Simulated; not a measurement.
# TlBr, PBE: a self-consistent calculation at fixed positions

Program: an electronic-structure code (development build), plane waves with its own PAW datasets. The cell matches entry 9008793 of the Crystallography Open Database, at 1.006 times its volume per atom.

## Input

Lengths are in Å, energies in eV and positions fractional. Keys for the starting density, mixing and convergence are left out.

```yaml
crystal:
  lattice:
    - [3.97836107, 0.0, 0.0]
    - [0.0, 3.97836107, 0.0]
    - [0.0, 0.0, 3.97836107]
  atoms:
    - { symbol: Tl, position: [0.0, 0.0, 0.0] }
    - { symbol: Br, position: [0.5, 0.5, 0.5] }
kpoints:
  mp_grid: { grid: [5, 5, 5], shift: [0.0, 0.0, 0.0] }
magnetization:
  spin_polarized: false
scf:
  occupations: { method: fermi_dirac }
  lower_state_search: "off"
hamiltonian:
  pseudopotentials: { kind: paw }
  xc: pbe
basis:
  ecutwfc: 420
```

## Result

- Free energy: -14228.9933 eV per cell, -7114.4967 eV per atom (its zero depends on the PAW datasets)
- Energy extrapolated to zero smearing: -14228.9933 eV per cell
- Valence electrons: 20
- k-points at the start of the run: 10
- Spin: not polarised

Electrons near each atom are the smooth valence density's integral over a sphere (radii in Å: Tl 1.40, Br 1.40). The spheres may overlap, only waves up to 11 Å⁻¹ are summed, and the values aren't ionic charges.

| Atom | Electrons |
|---|---|
| Tl 1 | 11.12 |
| Br 2 | 6.03 |

Long-wave Fourier components of the smooth valence density, as its integral over the cell times exp(-iG·r), in electrons:

| h k l | d, Å | Re | Im |
|---|---|---|---|
| 0 0 1 | 3.978 | 4.46 | 0.00 |
| 0 1 0 | 3.978 | 4.46 | 0.00 |
| 1 0 0 | 3.978 | 4.46 | 0.00 |
| 0 1 1 | 2.813 | 8.96 | 0.00 |
| 0 1 -1 | 2.813 | 8.96 | 0.00 |
| 1 0 1 | 2.813 | 8.96 | 0.00 |
| 1 0 -1 | 2.813 | 8.96 | 0.00 |
| 1 1 0 | 2.813 | 8.96 | 0.00 |
| 1 -1 0 | 2.813 | 8.96 | 0.00 |
| 1 1 1 | 2.297 | 3.55 | 0.00 |
| 1 1 -1 | 2.297 | 3.55 | 0.00 |
| 1 -1 1 | 2.297 | 3.55 | 0.00 |
| 1 -1 -1 | 2.297 | 3.55 | 0.00 |
| 0 0 2 | 1.989 | 4.51 | 0.00 |

This state isn't known to be the ground state.
